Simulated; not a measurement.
# FeNi, revPBE with spin-orbit coupling: a self-consistent calculation at fixed positions

Program: an electronic-structure code (development build), plane waves with its own PAW datasets. The cell is a known structure type with other elements put in, at an estimated volume. It was generated, and needn't be a real material.

## Input

Lengths are in Å, energies in eV and positions fractional. Keys for the starting density, mixing and convergence are left out.

```yaml
crystal:
  lattice:
    - [2.83155248, 0.0, 0.0]
    - [0.0, 2.83155248, 0.0]
    - [0.0, 0.0, 2.83155248]
  atoms:
    - { symbol: Fe, position: [0.0, 0.0, 0.0], spin: 3.14, spin_axis: [0.0, 0.0, 1.0] }
    - { symbol: Ni, position: [0.5, 0.5, 0.5], spin: 1.57, spin_axis: [0.25935, 0.0, -0.96578] }
kpoints:
  mp_grid: { grid: [6, 6, 6], shift: [0.0, 0.0, 0.0] }
magnetization:
  noncollinear: true
  spin_orbit: true
scf:
  occupations: { method: fermi_dirac }
hamiltonian:
  pseudopotentials: { kind: paw_fr }
  xc: revpbe
basis:
  ecutwfc: 420
```

## Result

The moments were held by a constraint that the input above leaves out: spin_locking {"lock_directions": true}.

- Free energy: -10327.3556 eV per cell, -5163.6778 eV per atom (its zero depends on the PAW datasets)
- Energy extrapolated to zero smearing: -10327.2943 eV per cell
- Valence electrons: 34
- k-points at the start of the run: 80
- Spin: spinor wavefunctions
- Total spin moment of the cell: about (0.0, 0.0, 2.8) μB

Electrons near each atom are the smooth valence density's integral over a sphere (radii in Å: Fe 1.40, Ni 1.38). The spheres may overlap, only waves up to 11 Å⁻¹ are summed, and the values aren't ionic charges. The spin moments are the program's own, under a smooth weight round each atom that overlaps its neighbours', so an atom can show some of a neighbour's spin and they needn't add up to the total.

| Atom | Electrons | Spin moment (x, y, z), μB |
|---|---|---|
| Fe 1 | 15.83 | 0.00, 0.00, 2.65 |
| Ni 2 | 17.93 | 0.00, 0.00, 0.08 |

Long-wave Fourier components of the smooth valence density, as the integral over the cell of the density times exp(-iG·r), in electrons:

| h k l | d, Å | Re | Im |
|---|---|---|---|
| 0 0 1 | 2.832 | -2.22 | 0.00 |
| 0 1 0 | 2.832 | -2.22 | 0.00 |
| 1 0 0 | 2.832 | -2.22 | 0.00 |
| 0 1 1 | 2.002 | 18.8 | 0.00 |
| 0 1 -1 | 2.002 | 18.8 | 0.00 |
| 1 0 1 | 2.002 | 18.8 | 0.00 |
| 1 0 -1 | 2.002 | 18.8 | 0.00 |
| 1 1 0 | 2.002 | 18.8 | 0.00 |
| 1 -1 0 | 2.002 | 18.8 | 0.00 |
| 1 1 1 | 1.635 | -1.92 | 0.00 |
| 1 1 -1 | 1.635 | -1.92 | 0.00 |
| 1 -1 1 | 1.635 | -1.92 | 0.00 |
| 1 -1 -1 | 1.635 | -1.92 | 0.00 |
| 0 0 2 | 1.416 | 12.7 | 0.00 |
